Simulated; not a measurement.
# U2Cl8, r2SCAN: a self-consistent calculation at fixed positions

Program: an electronic-structure code (development build), plane waves with its own PAW datasets. The cell is a known structure type with other elements put in, at an estimated volume. It was generated, and needn't be a real material.

## Input

Lengths are in Å, energies in eV and positions fractional. Keys for the starting density, mixing and convergence are left out.

```yaml
crystal:
  lattice:
    - [6.095841, 3.697571, 0.0]
    - [6.095841, -3.697571, 0.0]
    - [0.061783, 0.0, -6.555131]
  atoms:
    - { symbol: U, position: [0.152, 0.848, 0.75] }
    - { symbol: U, position: [0.848, 0.152, 0.25] }
    - { symbol: Cl, position: [0.241, 0.005, 0.086] }
    - { symbol: Cl, position: [0.995, 0.759, 0.414] }
    - { symbol: Cl, position: [0.759, 0.995, 0.914] }
    - { symbol: Cl, position: [0.005, 0.241, 0.586] }
    - { symbol: Cl, position: [0.248, 0.484, 0.9] }
    - { symbol: Cl, position: [0.516, 0.752, 0.6] }
    - { symbol: Cl, position: [0.752, 0.516, 0.1] }
    - { symbol: Cl, position: [0.484, 0.248, 0.4] }
kpoints:
  mp_grid: { grid: [3, 3, 3], shift: [0.0, 0.0, 0.5] }
magnetization:
  spin_polarized: false
scf:
  occupations: { method: gaussian, width: 0.0421 }
  lower_state_search: standard
hamiltonian:
  pseudopotentials: { kind: paw }
  xc: r2scan
basis:
  ecutwfc: 500
```

## Result

- Free energy: -36884.7139 eV per cell, -3688.4714 eV per atom (its zero depends on the PAW datasets)
- Energy extrapolated to zero smearing: -36884.7038 eV per cell
- Valence electrons: 84
- k-points at the start of the run: 10
- Spin: not polarised

Electrons near each atom are the smooth valence density's integral over a sphere (radii in Å: U 1.40, Cl 1.28). The spheres may overlap, only waves up to 11 Å⁻¹ are summed, and the values aren't ionic charges.

| Atom | Electrons |
|---|---|
| U 1 | 10.81 |
| U 2 | 10.81 |
| Cl 3 | 6.25 |
| Cl 4 | 6.25 |
| Cl 5 | 6.25 |
| Cl 6 | 6.25 |
| Cl 7 | 6.22 |
| Cl 8 | 6.22 |
| Cl 9 | 6.22 |
| Cl 10 | 6.22 |

Long-wave Fourier components of the smooth valence density, as the integral over the cell of the density times exp(-iG·r), in electrons:

| h k l | d, Å | Re | Im |
|---|---|---|---|
| 1 0 0 | 6.323 | 13.2 | 0.00 |
| 0 1 0 | 6.323 | 13.2 | 0.00 |
| 1 1 0 | 6.096 | 19.1 | 0.00 |
| 0 1 1 | 4.562 | -15.0 | 0.00 |
| 1 0 1 | 4.562 | 15.0 | 0.00 |
| 0 1 -1 | 4.540 | 14.4 | 0.00 |
| 1 0 -1 | 4.540 | -14.4 | 0.00 |
| 1 -1 0 | 3.698 | -1.70 | 0.00 |
| 2 1 0 | 3.561 | 9.78 | 0.00 |
| 1 2 0 | 3.561 | 9.78 | 0.00 |
| 0 0 2 | 3.278 | -0.25 | 0.00 |
| 1 -1 1 | 3.220 | -5.43 | 0.00 |
| 1 -1 -1 | 3.220 | 5.43 | 0.00 |
| 2 0 0 | 3.161 | -3.89 | 0.00 |

This state isn't known to be the ground state.
